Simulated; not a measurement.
# CsCrF3, PBEsol: a self-consistent calculation at fixed positions

Program: an electronic-structure code (development build), plane waves with its own PAW datasets. The cell is a known structure type with other elements put in, at an estimated volume. It was generated, and needn't be a real material.

## Input

Lengths are in Å, energies in eV and positions fractional. Keys for the starting density, mixing and convergence are left out.

```yaml
crystal:
  lattice:
    - [4.11548854, 0.0, 0.0]
    - [0.0, 4.11548854, 0.0]
    - [0.0, 0.0, 4.11548854]
  atoms:
    - { symbol: Cs, position: [0.5, 0.5, 0.5] }
    - { symbol: Cr, position: [0.0, 0.0, 0.0] }
    - { symbol: F, position: [0.5, 0.0, 0.0] }
    - { symbol: F, position: [0.0, 0.5, 0.0] }
    - { symbol: F, position: [0.0, 0.0, 0.5] }
kpoints:
  mp_grid: { grid: [5, 5, 5], shift: [0.5, 0.5, 0.5] }
magnetization:
  spin_polarized: false
scf:
  occupations: { method: cold, width: 0.2163 }
  lower_state_search: "off"
hamiltonian:
  pseudopotentials: { kind: paw }
  xc: pbesol
basis:
  ecutwfc: 420
```

## Result

- Free energy: -11337.8934 eV per cell, -2267.5787 eV per atom (its zero depends on the PAW datasets)
- Energy extrapolated to zero smearing: -11337.8891 eV per cell
- Valence electrons: 44
- k-points at the start of the run: 10
- Spin: not polarised

Electrons near each atom are the smooth valence density's integral over a sphere (radii in Å: Cs 1.40, Cr 1.40, F 0.96). The spheres may overlap, only waves up to 11 Å⁻¹ are summed, and the values aren't ionic charges.

| Atom | Electrons |
|---|---|
| Cs 1 | 6.76 |
| Cr 2 | 13.50 |
| F 3 | 6.71 |
| F 4 | 6.71 |
| F 5 | 6.71 |

Long-wave Fourier components of the smooth valence density, as the integral over the cell of the density times exp(-iG·r), in electrons:

| h k l | d, Å | Re | Im |
|---|---|---|---|
| 0 0 1 | 4.115 | 12.3 | 0.00 |
| 0 1 0 | 4.115 | 12.3 | 0.00 |
| 1 0 0 | 4.115 | 12.3 | 0.00 |
| 0 1 1 | 2.910 | 6.59 | 0.00 |
| 0 1 -1 | 2.910 | 6.59 | 0.00 |
| 1 0 1 | 2.910 | 6.59 | 0.00 |
| 1 0 -1 | 2.910 | 6.59 | 0.00 |
| 1 1 0 | 2.910 | 6.59 | 0.00 |
| 1 -1 0 | 2.910 | 6.59 | 0.00 |
| 1 1 1 | 2.376 | -7.69 | 0.00 |
| 1 1 -1 | 2.376 | -7.69 | 0.00 |
| 1 -1 1 | 2.376 | -7.69 | 0.00 |
| 1 -1 -1 | 2.376 | -7.69 | 0.00 |
| 0 0 2 | 2.058 | 19.9 | 0.00 |

This state isn't known to be the ground state. Spin polarisation was switched off, and a magnetic state may lie much lower.
